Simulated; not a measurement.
# Cr2F8Sr2, a composed functional: a self-consistent calculation at fixed positions

Program: an electronic-structure code (development build), plane waves with its own PAW datasets. The cell matches entry 1539545 of the Crystallography Open Database, at 1.010 times its volume per atom.

## Input

Lengths are in Å, energies in eV and positions fractional. Keys for the starting density, mixing and convergence are left out.

```yaml
crystal:
  lattice:
    - [-2.84561498, 2.84561498, 5.47754548]
    - [2.84561498, -2.84561498, 5.47754548]
    - [2.84561498, 2.84561498, -5.47754548]
  atoms:
    - { symbol: Cr, position: [0.0, 0.0, 0.0] }
    - { symbol: Cr, position: [0.5, 0.5, 0.0] }
    - { symbol: F, position: [0.4424, 0.4424, 0.6372] }
    - { symbol: F, position: [0.5576, 0.1948, 0.0] }
    - { symbol: F, position: [0.8052, 0.8052, 0.3628] }
    - { symbol: F, position: [0.1948, 0.5576, 0.0] }
    - { symbol: F, position: [0.9424, 0.3052, 0.0] }
    - { symbol: F, position: [0.0576, 0.0576, 0.3628] }
    - { symbol: F, position: [0.3052, 0.9424, 0.0] }
    - { symbol: F, position: [0.6948, 0.6948, 0.6372] }
    - { symbol: Sr, position: [0.75, 0.25, 0.5] }
    - { symbol: Sr, position: [0.25, 0.75, 0.5] }
kpoints:
  mp_grid: { grid: [4, 4, 5], shift: [0.5, 0.5, 0.0] }
magnetization:
  spin_polarized: false
scf:
  occupations: { method: fermi_dirac, width: 0.0125 }
  lower_state_search: "off"
hamiltonian:
  pseudopotentials: { kind: paw }
  xc: { exchange: { rpw86: 0.16, rpbe: 0.84 }, correlation: lda }
basis:
  ecutwfc: 420
```

## Result

- Free energy: -20594.9666 eV per cell, -1716.2472 eV per atom (its zero depends on the PAW datasets)
- Energy extrapolated to zero smearing: -20594.9666 eV per cell
- Valence electrons: 104
- k-points at the start of the run: 26
- Spin: not polarised

Electrons near each atom are the smooth valence density's integral over a sphere (radii in Å: Cr 1.40, F 0.96, Sr 1.40). The spheres may overlap, only waves up to 11 Å⁻¹ are summed, and the values aren't ionic charges.

| Atom | Electrons |
|---|---|
| Cr 1 | 13.36 |
| Cr 2 | 13.36 |
| F 3 | 6.76 |
| F 4 | 6.76 |
| F 5 | 6.76 |
| F 6 | 6.76 |
| F 7 | 6.76 |
| F 8 | 6.76 |
| F 9 | 6.76 |
| F 10 | 6.76 |
| Sr 11 | 8.05 |
| Sr 12 | 8.05 |

Long-wave Fourier components of the smooth valence density, as its integral over the cell times exp(-iG·r), in electrons:

| h k l | d, Å | Re | Im |
|---|---|---|---|
| 1 1 -1 | 5.478 | 9.95 | 0.00 |
| 0 0 1 | 4.024 | 18.0 | 0.00 |
| 1 -1 0 | 4.024 | 18.0 | 0.00 |
| 0 2 -1 | 3.243 | 29.9 | 0.00 |
| 1 1 0 | 3.243 | 29.9 | 0.00 |
| 1 1 -2 | 3.243 | 29.9 | 0.00 |
| 2 0 -1 | 3.243 | 29.9 | 0.00 |
| 1 -1 1 | 2.846 | -1.09 | 0.00 |
| 1 -1 -1 | 2.846 | -1.09 | 0.00 |
| 2 2 -2 | 2.739 | -15.8 | 0.00 |
| 0 2 0 | 2.525 | 8.79 | 0.00 |
| 0 2 -2 | 2.525 | 8.79 | 0.00 |
| 2 0 0 | 2.525 | 8.79 | 0.00 |
| 2 0 -2 | 2.525 | 8.79 | 0.00 |

This state isn't known to be the ground state.
